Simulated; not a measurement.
# Lu4I4O4, r2SCAN: a self-consistent calculation at fixed positions

Program: an electronic-structure code (development build), plane waves with its own PAW datasets. The cell is a known structure type with other elements put in, at an estimated volume, with no exact symmetry. It was generated, and needn't be a real material.

## Input

Lengths are in Å, energies in eV and positions fractional. Keys for the starting density, mixing and convergence are left out.

```yaml
crystal:
  lattice:
    - [8.21757538, 0.00062943, -0.0456061]
    - [0.00031471, 4.01150101, -0.04068336]
    - [-0.0543054, -0.09688719, 9.38105621]
  atoms:
    - { symbol: Lu, position: [0.362682, 0.743067, 0.399484] }
    - { symbol: Lu, position: [0.867644, 0.788497, 0.369824] }
    - { symbol: Lu, position: [0.134293, 0.265273, 0.60743] }
    - { symbol: Lu, position: [0.630212, 0.256874, 0.61577] }
    - { symbol: I, position: [0.129484, 0.321035, 0.171106] }
    - { symbol: I, position: [0.62934, 0.2619, 0.161496] }
    - { symbol: I, position: [0.356896, 0.792881, 0.820109] }
    - { symbol: I, position: [0.88265, 0.755964, 0.822015] }
    - { symbol: O, position: [0.378133, 0.191729, 0.505258] }
    - { symbol: O, position: [0.891336, 0.234857, 0.483365] }
    - { symbol: O, position: [0.130166, 0.746401, 0.458472] }
    - { symbol: O, position: [0.609195, 0.732715, 0.512643] }
kpoints:
  mp_grid: { grid: [3, 5, 2], shift: [0.5, 0.5, 0.0] }
magnetization:
  spin_polarized: false
scf:
  occupations: { method: fermi_dirac }
  lower_state_search: "off"
hamiltonian:
  pseudopotentials: { kind: paw }
  xc: r2scan
basis:
  ecutwfc: 500
```

## Result

- Free energy: -91383.2396 eV per cell, -7615.2700 eV per atom (its zero depends on the PAW datasets)
- Energy extrapolated to zero smearing: -91383.2396 eV per cell
- Valence electrons: 192
- k-points at the start of the run: 16
- Spin: not polarised

Electrons near each atom are the smooth valence density's integral over a sphere (radii in Å: Lu 1.40, I 1.40, O 0.95). The spheres may overlap, only waves up to 11 Å⁻¹ are summed, and the values aren't ionic charges.

| Atom | Electrons |
|---|---|
| Lu 1 | 23.15 |
| Lu 2 | 22.78 |
| Lu 3 | 22.71 |
| Lu 4 | 22.75 |
| I 5 | 15.13 |
| I 6 | 15.10 |
| I 7 | 15.11 |
| I 8 | 15.09 |
| O 9 | 5.78 |
| O 10 | 5.73 |
| O 11 | 5.77 |
| O 12 | 5.73 |

Long-wave Fourier components of the smooth valence density, as its integral over the cell times exp(-iG·r), in electrons:

| h k l | d, Å | Re | Im |
|---|---|---|---|
| 0 0 1 | 9.379 | -64.8 | -1.09 |
| 1 0 0 | 8.217 | 1.76 | -3.60 |
| 1 0 -1 | 6.216 | 0.04 | 8.03 |
| 1 0 1 | 6.146 | 3.87 | -0.02 |
| 0 0 2 | 4.690 | 2.78 | -0.15 |
| 2 0 0 | 4.109 | -9.60 | -0.47 |
| 1 0 -2 | 4.093 | -8.56 | -12.5 |
| 1 0 2 | 4.053 | -3.14 | 1.49 |
| 0 1 0 | 4.011 | 0.25 | 0.70 |
| 2 0 -1 | 3.779 | -3.75 | -1.85 |
| 2 0 1 | 3.748 | 9.82 | -0.64 |
| 0 1 -1 | 3.715 | -12.3 | -4.64 |
| 0 1 1 | 3.661 | 5.57 | 3.54 |
| 1 -1 0 | 3.604 | -4.83 | 2.52 |

This state isn't known to be the ground state.
